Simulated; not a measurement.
# Na2S3NCu2, r2SCAN: a self-consistent calculation at fixed positions

Program: an electronic-structure code (development build), plane waves with its own PAW datasets. The cell is a crystal's, with a point defect. It was generated, and needn't be a real material.

## Input

Lengths are in Å, energies in eV and positions fractional. Keys for the starting density, mixing and convergence are left out.

```yaml
crystal:
  lattice:
    - [-0.018974, 5.187566, -0.011576]
    - [5.249603, -0.018974, -0.044359]
    - [2.659716, 2.595884, -5.350503]
  atoms:
    - { symbol: Na, position: [0.485177, 0.535947, 0.010225] }
    - { symbol: Na, position: [0.226338, 0.736812, 0.510427] }
    - { symbol: S, position: [0.404474, 0.342107, 0.72508] }
    - { symbol: S, position: [0.629265, 0.147042, 0.25317] }
    - { symbol: "N", position: [0.850358, 0.9233, 0.75425] }
    - { symbol: S, position: [0.079313, 0.641772, 0.230808] }
    - { symbol: Cu, position: [0.005838, 0.003481, 0.000403] }
    - { symbol: Cu, position: [0.736693, 0.274344, 0.498058] }
kpoints:
  mp_grid: { grid: [4, 4, 4], shift: [0.0, 0.5, 0.5] }
magnetization:
  spin_polarized: false
scf:
  occupations: { method: gaussian, width: 0.2837 }
  lower_state_search: "off"
hamiltonian:
  pseudopotentials: { kind: paw }
  xc: r2scan
basis:
  ecutwfc: 500
```

## Result

- Free energy: -19339.0799 eV per cell, -2417.3850 eV per atom (its zero depends on the PAW datasets)
- Energy extrapolated to zero smearing: -19338.9310 eV per cell
- Valence electrons: 79
- k-points at the start of the run: 32
- Spin: not polarised

Electrons near each atom are the smooth valence density's integral over a sphere (radii in Å: Na 1.40, S 1.32, N 1.02, Cu 1.40). The spheres may overlap, only waves up to 11 Å⁻¹ are summed, and the values aren't ionic charges.

| Atom | Electrons |
|---|---|
| Na 1 | 8.78 |
| Na 2 | 8.62 |
| S 3 | 5.68 |
| S 4 | 5.35 |
| N 5 | 4.40 |
| S 6 | 5.64 |
| Cu 7 | 18.85 |
| Cu 8 | 19.25 |

Long-wave Fourier components of the smooth valence density, as its integral over the cell times exp(-iG·r), in electrons:

| h k l | d, Å | Re | Im |
|---|---|---|---|
| 0 0 1 | 5.322 | -0.12 | -0.52 |
| 0 1 1 | 4.739 | 13.4 | 13.3 |
| 0 1 0 | 4.676 | 7.39 | -9.18 |
| 1 0 1 | 4.671 | 11.1 | -11.4 |
| 1 0 0 | 4.655 | 8.55 | 9.83 |
| 1 -1 0 | 3.703 | 0.09 | -3.55 |
| 1 1 1 | 3.676 | -0.43 | -2.20 |
| 1 -1 -1 | 3.052 | 42.8 | -4.21 |
| 1 1 2 | 3.046 | 42.9 | -13.7 |
| 1 -1 1 | 3.027 | 39.3 | 15.7 |
| 1 1 0 | 3.004 | 42.3 | 9.94 |
| 0 1 2 | 2.963 | 4.81 | -3.96 |
| 1 0 2 | 2.935 | 4.90 | 5.39 |
| 1 0 -1 | 2.922 | 8.69 | -8.51 |

This state isn't known to be the ground state.
